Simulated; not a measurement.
# SmCl2H3, r2SCAN: a self-consistent calculation at fixed positions

Program: an electronic-structure code (development build), plane waves with its own PAW datasets. The system is an isolated atom, molecule or cluster in a periodic box.

## Input

Lengths are in Å, energies in eV and positions fractional. Keys for the starting density, mixing and convergence are left out.

```yaml
crystal:
  lattice:
    - [15.480277, 0.0, 0.0]
    - [0.0, 15.057388, 0.0]
    - [0.0, 0.0, 15.60808]
  atoms:
    - { symbol: Sm, position: [0.474736137, 0.49580409, 0.448331879], spin: 5 }
    - { symbol: Cl, position: [0.476004077, 0.5560012, 0.633481373] }
    - { symbol: Cl, position: [0.630455435, 0.396966689, 0.369948335] }
    - { symbol: H, position: [0.369544565, 0.524788593, 0.366518627] }
    - { symbol: H, position: [0.52965406, 0.620076734, 0.410852839] }
    - { symbol: H, position: [0.421049563, 0.379923266, 0.478728365] }
kpoints:
  mp_grid: { grid: [1, 1, 1], shift: [0.0, 0.0, 0.0] }
magnetization:
  spin_polarized: true
scf:
  occupations: { method: fermi_dirac }
hamiltonian:
  pseudopotentials: { kind: paw }
  xc: r2scan
basis:
  ecutwfc: 500
```

## Result

- Free energy: -10471.2956 eV per cell, -1745.2159 eV per atom (its zero depends on the PAW datasets)
- Energy extrapolated to zero smearing: -10471.1874 eV per cell
- Valence electrons: 33
- k-points at the start of the run: 1
- Spin: collinear
- Total spin moment of the cell: about 5.0 μB

Electrons near each atom are the smooth valence density's integral over a sphere (radii in Å: Sm 1.40, Cl 1.28, H 0.66). The spheres may overlap, only waves up to 11 Å⁻¹ are summed, and the values aren't ionic charges. The spin moments are the program's own, from other spheres that don't overlap.

| Atom | Electrons | Spin moment, μB |
|---|---|---|
| Sm 1 | 13.57 | 5.03 |
| Cl 2 | 6.06 | -0.27 |
| Cl 3 | 6.05 | -0.30 |
| H 4 | 0.57 | -0.37 |
| H 5 | 0.54 | 0.40 |
| H 6 | 0.59 | 0.21 |

Long-wave Fourier components of the smooth valence density, as its integral over the cell times exp(-iG·r), in electrons:

| h k l | d, Å | Re | Im |
|---|---|---|---|
| 0 0 1 | 15.608 | -26.3 | -6.08 |
| 1 0 0 | 15.480 | -29.1 | 0.69 |
| 0 1 0 | 15.057 | -29.6 | -2.09 |
| 1 0 1 | 10.991 | 26.7 | 4.31 |
| 1 0 -1 | 10.991 | 20.3 | -3.82 |
| 0 1 1 | 10.837 | 19.3 | 6.68 |
| 0 1 -1 | 10.837 | 28.3 | -3.39 |
| 1 1 0 | 10.794 | 29.4 | 0.93 |
| 1 -1 0 | 10.794 | 23.5 | -0.51 |
| 1 1 1 | 8.878 | -22.2 | -6.76 |
| 1 1 -1 | 8.878 | -24.5 | 3.78 |
| 1 -1 1 | 8.878 | -25.5 | -1.67 |
| 1 -1 -1 | 8.878 | -13.9 | 1.46 |
| 0 0 2 | 7.804 | 11.1 | 10.4 |

This state isn't known to be the ground state.
